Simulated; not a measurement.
# Al4O6, PBEsol: a self-consistent calculation at fixed positions

Program: an electronic-structure code (development build), plane waves with its own PAW datasets. The cell matches entry 9009671 of the Crystallography Open Database, at 1.017 times its volume per atom.

## Input

Lengths are in Å, energies in eV and positions fractional. Keys for the starting density, mixing and convergence are left out.

```yaml
crystal:
  lattice:
    - [4.791909, 0.0, 0.0]
    - [-2.395955, 4.149918, 0.0]
    - [-2.395955, 1.383306, 4.36052]
  atoms:
    - { symbol: Al, position: [0.352, 0.648, 0.056] }
    - { symbol: Al, position: [0.148, 0.852, 0.444] }
    - { symbol: Al, position: [0.648, 0.352, 0.944] }
    - { symbol: Al, position: [0.852, 0.148, 0.556] }
    - { symbol: O, position: [0.556, 0.75, 0.75] }
    - { symbol: O, position: [0.25, 0.056, 0.75] }
    - { symbol: O, position: [0.944, 0.444, 0.75] }
    - { symbol: O, position: [0.444, 0.25, 0.25] }
    - { symbol: O, position: [0.75, 0.944, 0.25] }
    - { symbol: O, position: [0.056, 0.556, 0.25] }
kpoints:
  mp_grid: { grid: [5, 5, 4], shift: [0.0, 0.0, 0.5] }
magnetization:
  spin_polarized: false
scf:
  occupations: { method: gaussian, width: 0.0292 }
  lower_state_search: "off"
hamiltonian:
  pseudopotentials: { kind: paw }
  xc: pbesol
basis:
  ecutwfc: 420
```

## Result

- Free energy: -5478.8376 eV per cell, -547.8838 eV per atom (its zero depends on the PAW datasets)
- Energy extrapolated to zero smearing: -5478.8376 eV per cell
- Valence electrons: 48
- k-points at the start of the run: 30
- Spin: not polarised

Electrons near each atom are the smooth valence density's integral over a sphere (radii in Å: Al 1.40, O 0.95). The spheres may overlap, only waves up to 11 Å⁻¹ are summed, and the values aren't ionic charges.

| Atom | Electrons |
|---|---|
| Al 1 | 3.78 |
| Al 2 | 3.78 |
| Al 3 | 3.78 |
| Al 4 | 3.78 |
| O 5 | 5.88 |
| O 6 | 5.88 |
| O 7 | 5.88 |
| O 8 | 5.88 |
| O 9 | 5.88 |
| O 10 | 5.88 |

Long-wave Fourier components of the smooth valence density, as its integral over the cell times exp(-iG·r), in electrons:

| h k l | d, Å | Re | Im |
|---|---|---|---|
| 0 1 1 | 3.504 | -3.92 | 0.00 |
| 1 0 -1 | 3.504 | -3.92 | 0.00 |
| 1 -1 0 | 3.504 | -3.92 | 0.00 |
| 0 1 -1 | 2.569 | 1.94 | 0.00 |
| 1 0 1 | 2.569 | 1.94 | 0.00 |
| 1 -1 -2 | 2.569 | 1.94 | 0.00 |
| 1 -2 -1 | 2.396 | -10.7 | 0.00 |
| 1 1 0 | 2.396 | -10.7 | 0.00 |
| 2 -1 -1 | 2.396 | -10.7 | 0.00 |
| 0 0 2 | 2.180 | -20.5 | 0.00 |
| 1 1 1 | 2.100 | 16.5 | 0.00 |
| 1 -2 0 | 2.100 | 16.5 | 0.00 |
| 1 -2 -2 | 2.100 | -16.5 | 0.00 |
| 1 1 -1 | 2.100 | -16.5 | 0.00 |

This state isn't known to be the ground state.
